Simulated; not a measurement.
# Pt4Na4O4, a composed functional: a self-consistent calculation at fixed positions

Program: an electronic-structure code (development build), plane waves with its own PAW datasets. The cell is a known structure type with other elements put in, at an estimated volume. It was generated, and needn't be a real material.

## Input

Lengths are in Å, energies in eV and positions fractional. Keys for the starting density, mixing and convergence are left out.

```yaml
crystal:
  lattice:
    - [0.0, 0.0, 4.51887]
    - [4.658831, -4.658831, 2.259435]
    - [4.658831, 4.658831, -2.259435]
  atoms:
    - { symbol: Pt, position: [0.1558, 0.0, 0.3116] }
    - { symbol: Pt, position: [0.1558, 0.6884, 0.0] }
    - { symbol: Pt, position: [0.8442, 0.0, 0.6884] }
    - { symbol: Pt, position: [0.8442, 0.3116, 0.0] }
    - { symbol: Na, position: [0.5, 0.6595, 0.6595] }
    - { symbol: Na, position: [0.1595, 0.3405, 0.6595] }
    - { symbol: Na, position: [0.5, 0.3405, 0.3405] }
    - { symbol: Na, position: [0.8405, 0.6595, 0.3405] }
    - { symbol: O, position: [0.0, 0.3068, 0.3068] }
    - { symbol: O, position: [0.3068, 0.6932, 0.3068] }
    - { symbol: O, position: [0.0, 0.6932, 0.6932] }
    - { symbol: O, position: [0.6932, 0.3068, 0.6932] }
kpoints:
  mp_grid: { grid: [5, 3, 3], shift: [0.0, 0.5, 0.5] }
magnetization:
  spin_polarized: false
scf:
  occupations: { method: fermi_dirac, width: 0.0942 }
  lower_state_search: "off"
hamiltonian:
  pseudopotentials: { kind: paw }
  xc: { exchange: pbe, correlation: pbe }
basis:
  ecutwfc: 420
```

## Result

- Free energy: -58305.5785 eV per cell, -4858.7982 eV per atom (its zero depends on the PAW datasets)
- Energy extrapolated to zero smearing: -58305.4217 eV per cell
- Valence electrons: 132
- k-points at the start of the run: 16
- Spin: not polarised

Electrons near each atom are the smooth valence density's integral over a sphere (radii in Å: Pt 1.40, Na 1.40, O 0.95). The spheres may overlap, only waves up to 11 Å⁻¹ are summed, and the values aren't ionic charges.

| Atom | Electrons |
|---|---|
| Pt 1 | 16.94 |
| Pt 2 | 16.94 |
| Pt 3 | 16.94 |
| Pt 4 | 16.94 |
| Na 5 | 8.49 |
| Na 6 | 8.49 |
| Na 7 | 8.49 |
| Na 8 | 8.49 |
| O 9 | 5.68 |
| O 10 | 5.68 |
| O 11 | 5.68 |
| O 12 | 5.68 |

Long-wave Fourier components of the smooth valence density, as its integral over the cell times exp(-iG·r), in electrons:

| h k l | d, Å | Re | Im |
|---|---|---|---|
| 0 0 1 | 6.589 | -5.64 | 0.00 |
| 0 1 0 | 6.589 | -5.64 | 0.00 |
| 0 1 1 | 4.659 | -10.3 | 0.00 |
| 0 1 -1 | 4.659 | -10.3 | 0.00 |
| 1 0 0 | 4.066 | 29.7 | 0.00 |
| 1 0 -1 | 4.066 | 29.7 | 0.00 |
| 1 1 0 | 4.066 | 29.7 | 0.00 |
| 1 1 -1 | 4.066 | 29.7 | 0.00 |
| 0 0 2 | 3.294 | -18.7 | 0.00 |
| 0 2 0 | 3.294 | -18.7 | 0.00 |
| 1 0 1 | 3.063 | -6.21 | 0.00 |
| 1 0 -2 | 3.063 | -6.21 | 0.00 |
| 1 1 1 | 3.063 | -6.21 | 0.00 |
| 1 1 -2 | 3.063 | -6.21 | 0.00 |

This state isn't known to be the ground state.
